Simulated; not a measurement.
# Au16Lu16, a composed functional: a self-consistent calculation at fixed positions

Program: an electronic-structure code (development build), plane waves with its own PAW datasets. The cell is strained, with displaced atoms. It was generated, and needn't be a real material.

## Input

Lengths are in Å, energies in eV and positions fractional. Keys for the starting density, mixing and convergence are left out.

```yaml
crystal:
  lattice:
    - [7.316256, 3.451625, -0.114323]
    - [-7.25642, 10.235205, 0.480944]
    - [-0.205978, 0.18331, 7.016273]
  atoms:
    - { symbol: Au, position: [0.998487, 0.999138, 0.998028] }
    - { symbol: Au, position: [0.979277, 0.993484, 0.503814] }
    - { symbol: Au, position: [0.251087, 0.259141, 0.995938] }
    - { symbol: Au, position: [0.236049, 0.254152, 0.522071] }
    - { symbol: Au, position: [0.491097, 0.497877, 0.995436] }
    - { symbol: Au, position: [0.527451, 0.496875, 0.473162] }
    - { symbol: Au, position: [0.735096, 0.747617, 0.995483] }
    - { symbol: Au, position: [0.749303, 0.75065, 0.478695] }
    - { symbol: Au, position: [0.602868, 0.139112, 0.989989] }
    - { symbol: Au, position: [0.636612, 0.116724, 0.492636] }
    - { symbol: Au, position: [0.865284, 0.365322, 0.024356] }
    - { symbol: Au, position: [0.87767, 0.378472, 0.513282] }
    - { symbol: Au, position: [0.118056, 0.62278, 0.970247] }
    - { symbol: Au, position: [0.10909, 0.625973, 0.521991] }
    - { symbol: Au, position: [0.363943, 0.891094, 0.997309] }
    - { symbol: Au, position: [0.383207, 0.869473, 0.503236] }
    - { symbol: Lu, position: [0.318543, 0.079245, 0.237148] }
    - { symbol: Lu, position: [0.304698, 0.062065, 0.763833] }
    - { symbol: Lu, position: [0.550364, 0.295038, 0.232649] }
    - { symbol: Lu, position: [0.572316, 0.312194, 0.744879] }
    - { symbol: Lu, position: [0.781014, 0.555001, 0.263567] }
    - { symbol: Lu, position: [0.831332, 0.562378, 0.753695] }
    - { symbol: Lu, position: [0.081124, 0.814057, 0.255617] }
    - { symbol: Lu, position: [0.056769, 0.816675, 0.755746] }
    - { symbol: Lu, position: [0.943998, 0.190198, 0.273187] }
    - { symbol: Lu, position: [0.939622, 0.182811, 0.72441] }
    - { symbol: Lu, position: [0.204647, 0.437125, 0.271912] }
    - { symbol: Lu, position: [0.198691, 0.433966, 0.749216] }
    - { symbol: Lu, position: [0.427346, 0.703837, 0.245134] }
    - { symbol: Lu, position: [0.447552, 0.689468, 0.772692] }
    - { symbol: Lu, position: [0.655687, 0.918932, 0.256344] }
    - { symbol: Lu, position: [0.650487, 0.91747, 0.702523] }
kpoints:
  mp_grid: { grid: [3, 2, 3], shift: [0.5, 0.0, 0.5] }
magnetization:
  spin_polarized: false
scf:
  occupations: { method: fermi_dirac, width: 0.0117 }
  lower_state_search: "off"
hamiltonian:
  pseudopotentials: { kind: paw }
  xc: { exchange: r2scan, correlation: pbe }
basis:
  ecutwfc: 500
```

## Result

- Free energy: -446472.6414 eV per cell, -13952.2700 eV per atom (its zero depends on the PAW datasets)
- Energy extrapolated to zero smearing: -446472.6391 eV per cell
- Valence electrons: 704
- k-points at the start of the run: 10
- Spin: not polarised

Electrons near each atom are the smooth valence density's integral over a sphere (radii in Å: Au 1.40, Lu 1.40). The spheres may overlap, only waves up to 11 Å⁻¹ are summed, and the values aren't ionic charges.

| Atom | Electrons |
|---|---|
| Au 1 | 17.88 |
| Au 2 | 17.94 |
| Au 3 | 18.00 |
| Au 4 | 18.03 |
| Au 5 | 17.95 |
| Au 6 | 18.01 |
| Au 7 | 17.95 |
| Au 8 | 17.99 |
| Au 9 | 17.99 |
| Au 10 | 17.97 |
| Au 11 | 17.91 |
| Au 12 | 17.96 |
| Au 13 | 17.95 |
| Au 14 | 17.95 |
| Au 15 | 18.05 |
| Au 16 | 18.10 |
| Lu 17 | 22.86 |
| Lu 18 | 22.87 |
| Lu 19 | 22.91 |
| Lu 20 | 22.85 |
| Lu 21 | 22.92 |
| Lu 22 | 22.86 |
| Lu 23 | 22.79 |
| Lu 24 | 22.83 |
| Lu 25 | 22.84 |
| Lu 26 | 22.86 |
| Lu 27 | 22.79 |
| Lu 28 | 22.85 |
| Lu 29 | 22.86 |
| Lu 30 | 22.87 |
| Lu 31 | 22.92 |
| Lu 32 | 23.01 |

Long-wave Fourier components of the smooth valence density, as its integral over the cell times exp(-iG·r), in electrons:

| h k l | d, Å | Re | Im |
|---|---|---|---|
| 0 1 0 | 12.329 | 1.35 | -0.40 |
| 1 0 0 | 7.964 | -14.2 | -3.57 |
| 1 -1 0 | 7.292 | -0.34 | -2.33 |
| 0 0 1 | 7.000 | -9.48 | 3.73 |
| 0 1 1 | 6.286 | -6.57 | -3.55 |
| 1 1 0 | 6.215 | -10.8 | -12.5 |
| 0 2 0 | 6.164 | -16.2 | 11.9 |
| 0 1 -1 | 5.906 | -0.57 | 1.01 |
| 1 -2 0 | 5.345 | 1.52 | 7.59 |
| 1 0 -1 | 5.301 | -19.9 | -36.0 |
| 1 0 1 | 5.215 | -10.5 | -4.51 |
| 1 -1 -1 | 5.202 | 0.86 | -18.5 |
| 1 -1 1 | 4.910 | 2.59 | -27.1 |
| 0 2 1 | 4.802 | -1.91 | -2.39 |

This state isn't known to be the ground state.
